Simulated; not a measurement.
# Ni4H4Sn4Ce4, r2SCAN: a self-consistent calculation at fixed positions

Program: an electronic-structure code (development build), plane waves with its own PAW datasets. The cell is strained, with displaced atoms. It was generated, and needn't be a real material.

## Input

Lengths are in Å, energies in eV and positions fractional. Keys for the starting density, mixing and convergence are left out.

```yaml
crystal:
  lattice:
    - [7.366675, -0.0161, 0.011973]
    - [-0.018787, 8.455573, -0.001864]
    - [0.007275, -0.00097, 4.488156]
  atoms:
    - { symbol: Ni, position: [0.779914, 0.889909, 0.242974] }
    - { symbol: Ni, position: [0.22629, 0.090344, 0.714401] }
    - { symbol: Ni, position: [0.724675, 0.388769, 0.701583] }
    - { symbol: Ni, position: [0.27891, 0.586936, 0.223513] }
    - { symbol: H, position: [0.442727, 0.076345, 0.808981] }
    - { symbol: H, position: [0.545917, 0.919598, 0.270427] }
    - { symbol: H, position: [0.061565, 0.58561, 0.283389] }
    - { symbol: H, position: [0.930691, 0.437224, 0.767387] }
    - { symbol: Sn, position: [0.668943, 0.583693, 0.26159] }
    - { symbol: Sn, position: [0.304272, 0.432081, 0.708616] }
    - { symbol: Sn, position: [0.834153, 0.082474, 0.766654] }
    - { symbol: Sn, position: [0.165866, 0.935711, 0.240736] }
    - { symbol: Ce, position: [0.006186, 0.311536, 0.172457] }
    - { symbol: Ce, position: [0.986264, 0.689782, 0.730085] }
    - { symbol: Ce, position: [0.494061, 0.787162, 0.740255] }
    - { symbol: Ce, position: [0.515653, 0.204485, 0.207009] }
kpoints:
  mp_grid: { grid: [3, 2, 4], shift: [0.0, 0.0, 0.0] }
magnetization:
  spin_polarized: false
scf:
  occupations: { method: fermi_dirac }
  lower_state_search: standard
hamiltonian:
  pseudopotentials: { kind: paw }
  xc: r2scan
basis:
  ecutwfc: 500
```

## Result

- Free energy: -73966.0761 eV per cell, -4622.8798 eV per atom (its zero depends on the PAW datasets)
- Energy extrapolated to zero smearing: -73965.6702 eV per cell
- Valence electrons: 180
- k-points at the start of the run: 14
- Spin: not polarised

Electrons near each atom are the smooth valence density's integral over a sphere (radii in Å: Ni 1.38, H 0.66, Sn 1.40, Ce 1.40). The spheres may overlap, only waves up to 11 Å⁻¹ are summed, and the values aren't ionic charges.

| Atom | Electrons |
|---|---|
| Ni 1 | 17.57 |
| Ni 2 | 17.64 |
| Ni 3 | 17.69 |
| Ni 4 | 17.72 |
| H 5 | 0.69 |
| H 6 | 0.66 |
| H 7 | 0.70 |
| H 8 | 0.74 |
| Sn 9 | 12.41 |
| Sn 10 | 12.41 |
| Sn 11 | 12.35 |
| Sn 12 | 12.32 |
| Ce 13 | 9.34 |
| Ce 14 | 9.32 |
| Ce 15 | 9.29 |
| Ce 16 | 9.28 |

Long-wave Fourier components of the smooth valence density, as its integral over the cell times exp(-iG·r), in electrons:

| h k l | d, Å | Re | Im |
|---|---|---|---|
| 0 1 0 | 8.456 | -2.42 | -0.28 |
| 1 0 0 | 7.367 | 2.25 | 0.14 |
| 1 -1 0 | 5.566 | 14.8 | 1.85 |
| 1 1 0 | 5.542 | 13.3 | -0.42 |
| 0 0 1 | 4.488 | -2.44 | -0.18 |
| 0 2 0 | 4.228 | 23.1 | -0.63 |
| 0 1 -1 | 3.965 | -27.0 | -0.42 |
| 0 1 1 | 3.964 | 33.4 | 2.00 |
| 1 0 1 | 3.838 | 3.60 | 1.01 |
| 1 0 -1 | 3.827 | 1.50 | -2.70 |
| 2 0 0 | 3.683 | -51.6 | -0.41 |
| 1 -2 0 | 3.674 | 31.0 | -13.7 |
| 1 2 0 | 3.660 | -25.1 | -9.20 |
| 1 -1 1 | 3.499 | 12.9 | 3.13 |

This state isn't known to be the ground state.
